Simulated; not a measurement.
# O2Ho2Se, r2SCAN: a self-consistent calculation at fixed positions

Program: an electronic-structure code (development build), plane waves with its own PAW datasets. The cell matches entry 2310836 of the Crystallography Open Database, at 1.047 times its volume per atom.

## Input

Lengths are in Å, energies in eV and positions fractional. Keys for the starting density, mixing and convergence are left out.

```yaml
crystal:
  lattice:
    - [3.866097, 0.0, 0.0]
    - [-1.933048, 3.348139, 0.0]
    - [0.0, 0.0, 6.87103]
  atoms:
    - { symbol: O, position: [0.3333, 0.6667, 0.62] }
    - { symbol: O, position: [0.6667, 0.3333, 0.38] }
    - { symbol: Ho, position: [0.3333, 0.6667, 0.29] }
    - { symbol: Ho, position: [0.6667, 0.3333, 0.71] }
    - { symbol: Se, position: [0.0, 0.0, 0.0] }
kpoints:
  mp_grid: { grid: [5, 5, 3], shift: [0.0, 0.0, 0.5] }
magnetization:
  spin_polarized: false
scf:
  occupations: { method: fermi_dirac }
  lower_state_search: standard
hamiltonian:
  pseudopotentials: { kind: paw }
  xc: r2scan
basis:
  ecutwfc: 500
```

## Result

- Free energy: -29281.3922 eV per cell, -5856.2784 eV per atom (its zero depends on the PAW datasets)
- Energy extrapolated to zero smearing: -29281.0523 eV per cell
- Valence electrons: 70
- k-points at the start of the run: 38 (the crystal's symmetry wasn't imposed)
- Spin: not polarised

Electrons near each atom are the smooth valence density's integral over a sphere (radii in Å: O 0.95, Ho 1.40, Se 1.40). The spheres may overlap, only waves up to 11 Å⁻¹ are summed, and the values aren't ionic charges.

| Atom | Electrons |
|---|---|
| O 1 | 5.71 |
| O 2 | 5.71 |
| Ho 3 | 18.89 |
| Ho 4 | 18.89 |
| Se 5 | 15.18 |

Long-wave Fourier components of the smooth valence density, as its integral over the cell times exp(-iG·r), in electrons:

| h k l | d, Å | Re | Im |
|---|---|---|---|
| 0 0 1 | 6.871 | -2.95 | 0.00 |
| 0 0 2 | 3.436 | -13.2 | 0.00 |
| 0 1 0 | 3.348 | -7.67 | 0.00 |
| 1 0 0 | 3.348 | -7.67 | 0.00 |
| 1 -1 0 | 3.348 | -7.69 | 0.00 |
| 0 1 1 | 3.010 | 34.9 | 0.00 |
| 0 1 -1 | 3.010 | 0.49 | 0.00 |
| 1 0 1 | 3.010 | 0.49 | 0.00 |
| 1 0 -1 | 3.010 | 34.9 | 0.00 |
| 1 -1 1 | 3.010 | 35.0 | 0.00 |
| 1 -1 -1 | 3.010 | 0.51 | 0.00 |
| 0 1 2 | 2.398 | 16.0 | 0.00 |
| 0 1 -2 | 2.398 | 21.8 | 0.00 |
| 1 0 2 | 2.398 | 21.8 | 0.00 |

This state isn't known to be the ground state.
